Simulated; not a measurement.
# O6NiMoSr2, PBE: a self-consistent calculation at fixed positions

Program: an electronic-structure code (development build), plane waves with its own PAW datasets. The cell is strained, with displaced atoms. It was generated, and needn't be a real material.

## Input

Lengths are in Å, energies in eV and positions fractional. Keys for the starting density, mixing and convergence are left out.

```yaml
crystal:
  lattice:
    - [-0.011978, 5.677231, 0.000675]
    - [5.679625, -0.011978, -0.009632]
    - [2.840676, 2.832146, -4.050197]
  atoms:
    - { symbol: O, position: [0.233692, 0.27332, 0.481751] }
    - { symbol: O, position: [0.781826, 0.780003, 0.431686] }
    - { symbol: Ni, position: [0.491396, 0.534949, 0.953984] }
    - { symbol: Mo, position: [0.009241, 0.986118, 0.00547] }
    - { symbol: Sr, position: [0.732601, 0.247855, 0.493038] }
    - { symbol: Sr, position: [0.274562, 0.733583, 0.495937] }
    - { symbol: O, position: [0.176566, 0.26314, 0.047318] }
    - { symbol: O, position: [0.245467, 0.749799, 0.046102] }
    - { symbol: O, position: [0.81238, 0.714989, 0.01148] }
    - { symbol: O, position: [0.739838, 0.21051, 0.012678] }
kpoints:
  mp_grid: { grid: [4, 4, 5], shift: [0.5, 0.5, 0.0] }
magnetization:
  spin_polarized: false
scf:
  occupations: { method: fermi_dirac }
  lower_state_search: "off"
hamiltonian:
  pseudopotentials: { kind: paw }
  xc: pbe
basis:
  ecutwfc: 420
```

## Result

- Free energy: -21293.4072 eV per cell, -2129.3407 eV per atom (its zero depends on the PAW datasets)
- Energy extrapolated to zero smearing: -21293.3227 eV per cell
- Valence electrons: 88
- k-points at the start of the run: 40
- Spin: not polarised

Electrons near each atom are the smooth valence density's integral over a sphere (radii in Å: O 0.95, Ni 1.38, Mo 1.40, Sr 1.40). The spheres may overlap, only waves up to 11 Å⁻¹ are summed, and the values aren't ionic charges.

| Atom | Electrons |
|---|---|
| O 1 | 5.59 |
| O 2 | 5.84 |
| Ni 3 | 17.59 |
| Mo 4 | 13.91 |
| Sr 5 | 8.03 |
| Sr 6 | 8.03 |
| O 7 | 5.67 |
| O 8 | 5.73 |
| O 9 | 5.70 |
| O 10 | 5.63 |

Long-wave Fourier components of the smooth valence density, as its integral over the cell times exp(-iG·r), in electrons:

| h k l | d, Å | Re | Im |
|---|---|---|---|
| 0 1 1 | 4.656 | -3.72 | -0.15 |
| 1 0 0 | 4.648 | -1.18 | -1.37 |
| 1 0 1 | 4.647 | -0.47 | -6.35 |
| 0 1 0 | 4.641 | -5.69 | 4.12 |
| 0 0 1 | 4.046 | 22.1 | -3.02 |
| 1 -1 0 | 4.024 | 20.4 | 5.44 |
| 1 1 1 | 4.007 | 22.4 | 2.23 |
| 1 -1 -1 | 2.857 | 18.7 | -0.61 |
| 1 1 2 | 2.850 | 19.2 | 3.83 |
| 1 -1 1 | 2.849 | 17.7 | 2.61 |
| 1 1 0 | 2.844 | 20.5 | 0.80 |
| 0 2 1 | 2.840 | 21.0 | -0.35 |
| 2 0 1 | 2.839 | 21.0 | 6.97 |
| 0 1 2 | 2.440 | -7.93 | -4.80 |

This state isn't known to be the ground state.
